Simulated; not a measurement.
# Co25Gd5, a composed functional: a self-consistent calculation at fixed positions

Program: an electronic-structure code (development build), plane waves with its own PAW datasets. The cell is a slab in vacuum. It was generated, and needn't be a real material.

## Input

Lengths are in Å, energies in eV and positions fractional. Keys for the starting density, mixing and convergence are left out.

```yaml
crystal:
  lattice:
    - [6.372081, 0.0, 0.0]
    - [-1.770509, 4.655176, 0.0]
    - [0.0, 0.0, 31.1284103]
  atoms:
    - { symbol: Co, position: [0.386774, 0.876844, 0.27306245] }
    - { symbol: Co, position: [0.974811, 0.742679, 0.37041291] }
    - { symbol: Co, position: [0.484315, 0.496022, 0.47121157] }
    - { symbol: Co, position: [0.987068, 0.230626, 0.56590559] }
    - { symbol: Co, position: [0.520746, 0.009154, 0.65661454] }
    - { symbol: Co, position: [0.405248, 0.461184, 0.27404355] }
    - { symbol: Co, position: [0.947858, 0.201807, 0.3717735] }
    - { symbol: Co, position: [0.500745, 0.022271, 0.45602538] }
    - { symbol: Co, position: [0.984511, 0.745798, 0.56625803] }
    - { symbol: Co, position: [0.539235, 0.58262, 0.66006766] }
    - { symbol: Co, position: [0.715822, 0.355417, 0.32618789] }
    - { symbol: Co, position: [0.197385, 0.088623, 0.4229064] }
    - { symbol: Co, position: [0.784272, 0.922869, 0.51521037] }
    - { symbol: Co, position: [0.274071, 0.663169, 0.61282639] }
    - { symbol: Co, position: [0.803582, 0.400103, 0.70463447] }
    - { symbol: Co, position: [0.108448, 0.544378, 0.30179556] }
    - { symbol: Co, position: [0.664977, 0.338667, 0.4045138] }
    - { symbol: Co, position: [0.15559, 0.045437, 0.5019536] }
    - { symbol: Co, position: [0.691465, 0.898371, 0.59430838] }
    - { symbol: Co, position: [0.179072, 0.626934, 0.69527998] }
    - { symbol: Co, position: [0.309399, 0.174553, 0.3406987] }
    - { symbol: Co, position: [0.835939, 0.913448, 0.43007329] }
    - { symbol: Co, position: [0.307881, 0.723657, 0.5290417] }
    - { symbol: Co, position: [0.868267, 0.423537, 0.62435865] }
    - { symbol: Co, position: [0.422178, 0.28494, 0.72693755] }
    - { symbol: Gd, position: [0.926802, 0.981089, 0.28142846] }
    - { symbol: Gd, position: [0.456191, 0.755706, 0.36302964] }
    - { symbol: Gd, position: [0.997869, 0.529563, 0.46125137] }
    - { symbol: Gd, position: [0.507247, 0.250908, 0.5631844] }
    - { symbol: Gd, position: [0.089214, 0.097669, 0.66247739] }
kpoints:
  mp_grid: { grid: [3, 4, 1], shift: [0.5, 0.5, 0.0] }
magnetization:
  spin_polarized: false
scf:
  occupations: { method: fermi_dirac }
  lower_state_search: "off"
hamiltonian:
  pseudopotentials: { kind: paw }
  xc:
    exchange: { pbe: { weight: 1.0, kappa: 1.106, mu: 0.2273 } }
    correlation: pbe
efield:
  axis: 3
  dipole_correction: true
  amplitude: 0.058
basis:
  ecutwfc: 420
```

## Result

- Free energy: -174987.1562 eV per cell, -5832.9052 eV per atom (its zero depends on the PAW datasets)
- Energy extrapolated to zero smearing: -174984.1165 eV per cell
- Valence electrons: 515
- k-points at the start of the run: 6
- Spin: not polarised

Electrons near each atom are the smooth valence density's integral over a sphere (radii in Å: Co 1.39, Gd 1.40). The spheres may overlap, only waves up to 11 Å⁻¹ are summed, and the values aren't ionic charges.

| Atom | Electrons |
|---|---|
| Co 1 | 16.72 |
| Co 2 | 16.87 |
| Co 3 | 16.52 |
| Co 4 | 16.94 |
| Co 5 | 16.81 |
| Co 6 | 16.66 |
| Co 7 | 16.93 |
| Co 8 | 16.74 |
| Co 9 | 16.87 |
| Co 10 | 16.73 |
| Co 11 | 16.67 |
| Co 12 | 16.93 |
| Co 13 | 16.75 |
| Co 14 | 16.77 |
| Co 15 | 16.47 |
| Co 16 | 16.94 |
| Co 17 | 16.82 |
| Co 18 | 16.86 |
| Co 19 | 16.93 |
| Co 20 | 16.51 |
| Co 21 | 16.68 |
| Co 22 | 16.98 |
| Co 23 | 16.62 |
| Co 24 | 16.79 |
| Co 25 | 16.19 |
| Gd 26 | 15.86 |
| Gd 27 | 15.94 |
| Gd 28 | 15.98 |
| Gd 29 | 15.92 |
| Gd 30 | 15.91 |

Long-wave Fourier components of the smooth valence density, as its integral over the cell times exp(-iG·r), in electrons:

| h k l | d, Å | Re | Im |
|---|---|---|---|
| 0 0 1 | 31.128 | -338 | -20.6 |
| 0 0 2 | 15.564 | 17.3 | 5.34 |
| 0 0 3 | 10.376 | 113 | 17.2 |
| 0 0 4 | 7.782 | -24.4 | -6.15 |
| 0 0 5 | 6.226 | -53.2 | -17.8 |
| 1 0 0 | 5.956 | 2.18 | -14.4 |
| 1 0 1 | 5.850 | -22.7 | -12.2 |
| 1 0 -1 | 5.850 | -3.44 | 6.56 |
| 1 0 2 | 5.562 | 22.7 | 30.6 |
| 1 0 -2 | 5.562 | 21.4 | 12.8 |
| 0 0 6 | 5.188 | 8.88 | 10.5 |
| 1 0 3 | 5.165 | 9.78 | 3.20 |
| 1 0 -3 | 5.165 | -16.4 | -4.79 |
| 1 0 4 | 4.730 | -29.5 | -59.7 |

This state isn't known to be the ground state.
